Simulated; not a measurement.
# F6NaWRb2, a composed functional: a self-consistent calculation at fixed positions

Program: an electronic-structure code (development build), plane waves with its own PAW datasets. The cell is a known structure type with other elements put in, at an estimated volume. It was generated, and needn't be a real material.

## Input

Lengths are in Å, energies in eV and positions fractional. Keys for the starting density, mixing and convergence are left out.

```yaml
crystal:
  lattice:
    - [0.0, 4.225741, 4.225741]
    - [4.225741, 0.0, 4.225741]
    - [4.225741, 4.225741, 0.0]
  atoms:
    - { symbol: F, position: [0.77, 0.23, 0.23] }
    - { symbol: F, position: [0.23, 0.77, 0.23] }
    - { symbol: F, position: [0.23, 0.77, 0.77] }
    - { symbol: F, position: [0.77, 0.23, 0.77] }
    - { symbol: F, position: [0.23, 0.23, 0.77] }
    - { symbol: F, position: [0.77, 0.77, 0.23] }
    - { symbol: Na, position: [0.5, 0.5, 0.5] }
    - { symbol: W, position: [0.0, 0.0, 0.0] }
    - { symbol: Rb, position: [0.25, 0.25, 0.25] }
    - { symbol: Rb, position: [0.75, 0.75, 0.75] }
kpoints:
  mp_grid: { grid: [4, 4, 4], shift: [0.0, 0.0, 0.0] }
magnetization:
  spin_polarized: false
scf:
  occupations: { method: fermi_dirac }
  lower_state_search: "off"
hamiltonian:
  pseudopotentials: { kind: paw }
  xc: { exchange: r2scan, correlation: pbesol }
basis:
  ecutwfc: 500
```

## Result

- Free energy: -23345.4022 eV per cell, -2334.5402 eV per atom (its zero depends on the PAW datasets)
- Energy extrapolated to zero smearing: -23345.2045 eV per cell
- Valence electrons: 83
- k-points at the start of the run: 8
- Spin: not polarised

Electrons near each atom are the smooth valence density's integral over a sphere (radii in Å: F 0.96, Na 1.40, W 1.40, Rb 1.40). The spheres may overlap, only waves up to 11 Å⁻¹ are summed, and the values aren't ionic charges.

| Atom | Electrons |
|---|---|
| F 1 | 6.82 |
| F 2 | 6.82 |
| F 3 | 6.82 |
| F 4 | 6.82 |
| F 5 | 6.82 |
| F 6 | 6.82 |
| Na 7 | 8.42 |
| W 8 | 13.44 |
| Rb 9 | 7.48 |
| Rb 10 | 7.48 |

Long-wave Fourier components of the smooth valence density, as its integral over the cell times exp(-iG·r), in electrons:

| h k l | d, Å | Re | Im |
|---|---|---|---|
| 0 0 1 | 4.880 | 7.71 | 0.00 |
| 0 1 0 | 4.880 | 7.71 | 0.00 |
| 1 0 0 | 4.880 | 7.71 | 0.00 |
| 1 1 1 | 4.880 | 7.71 | 0.00 |
| 0 1 1 | 4.226 | 18.6 | 0.00 |
| 1 0 1 | 4.226 | 18.6 | 0.00 |
| 1 1 0 | 4.226 | 18.6 | 0.00 |
| 0 1 -1 | 2.988 | 12.0 | 0.00 |
| 1 0 -1 | 2.988 | 12.0 | 0.00 |
| 1 1 2 | 2.988 | 12.0 | 0.00 |
| 1 2 1 | 2.988 | 12.0 | 0.00 |
| 1 -1 0 | 2.988 | 12.0 | 0.00 |
| 2 1 1 | 2.988 | 12.0 | 0.00 |
| 0 1 2 | 2.548 | -1.30 | 0.00 |

This state isn't known to be the ground state.
